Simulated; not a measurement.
# Se4Sn4Au, a composed functional: a self-consistent calculation at fixed positions

Program: an electronic-structure code (development build), plane waves with its own PAW datasets. The cell is a crystal's, with a point defect. It was generated, and needn't be a real material.

## Input

Lengths are in Å, energies in eV and positions fractional. Keys for the starting density, mixing and convergence are left out.

```yaml
crystal:
  lattice:
    - [11.948518, 0.020476, -0.010645]
    - [0.007513, 4.385586, -0.003023]
    - [-0.004157, -0.003218, 4.67588]
  atoms:
    - { symbol: Se, position: [0.361512, 0.246556, 0.016601] }
    - { symbol: Se, position: [0.139019, 0.755755, 0.528038] }
    - { symbol: Se, position: [0.862503, 0.237468, 0.482403] }
    - { symbol: Se, position: [0.647157, 0.759016, 0.991627] }
    - { symbol: Sn, position: [0.119066, 0.258556, 0.081117] }
    - { symbol: Sn, position: [0.37318, 0.756724, 0.591744] }
    - { symbol: Sn, position: [0.623843, 0.250877, 0.415345] }
    - { symbol: Sn, position: [0.871745, 0.744701, 0.909113] }
    - { symbol: Au, position: [0.959886, 0.612229, 0.362812] }
kpoints:
  mp_grid: { grid: [2, 4, 4], shift: [0.0, 0.0, 0.5] }
magnetization:
  spin_polarized: false
scf:
  occupations: { method: fermi_dirac }
  lower_state_search: "off"
hamiltonian:
  pseudopotentials: { kind: paw }
  xc: { exchange: r2scan, correlation: pbe }
total_charge: -1
basis:
  ecutwfc: 500
```

## Result

- Free energy: -59214.7150 eV per cell, -6579.4128 eV per atom (its zero depends on the PAW datasets)
- Energy extrapolated to zero smearing: -59214.6697 eV per cell
- Valence electrons: 140
- k-points at the start of the run: 16
- Spin: not polarised

Electrons near each atom are the smooth valence density's integral over a sphere (radii in Å: Se 1.40, Sn 1.40, Au 1.40). The spheres may overlap, only waves up to 11 Å⁻¹ are summed, and the values aren't ionic charges.

| Atom | Electrons |
|---|---|
| Se 1 | 14.97 |
| Se 2 | 15.22 |
| Se 3 | 15.63 |
| Se 4 | 15.00 |
| Sn 5 | 12.04 |
| Sn 6 | 11.98 |
| Sn 7 | 11.98 |
| Sn 8 | 12.31 |
| Au 9 | 18.60 |

Long-wave Fourier components of the smooth valence density, as its integral over the cell times exp(-iG·r), in electrons:

| h k l | d, Å | Re | Im |
|---|---|---|---|
| 1 0 0 | 11.948 | 18.6 | 5.37 |
| 2 0 0 | 5.974 | 3.79 | 8.46 |
| 0 0 1 | 4.676 | -9.48 | -10.5 |
| 0 1 0 | 4.386 | -9.30 | 9.72 |
| 1 0 -1 | 4.357 | -21.6 | 8.09 |
| 1 0 1 | 4.352 | -12.9 | -11.8 |
| 1 1 0 | 4.122 | -13.9 | 7.17 |
| 1 -1 0 | 4.112 | -8.42 | -11.5 |
| 3 0 0 | 3.983 | 11.7 | 7.48 |
| 2 0 -1 | 3.685 | 0.42 | 5.73 |
| 2 0 1 | 3.679 | -17.9 | -14.1 |
| 2 1 0 | 3.541 | -3.18 | 0.49 |
| 2 -1 0 | 3.530 | -15.5 | -8.77 |
| 0 1 -1 | 3.201 | 21.4 | -12.6 |

This state isn't known to be the ground state.
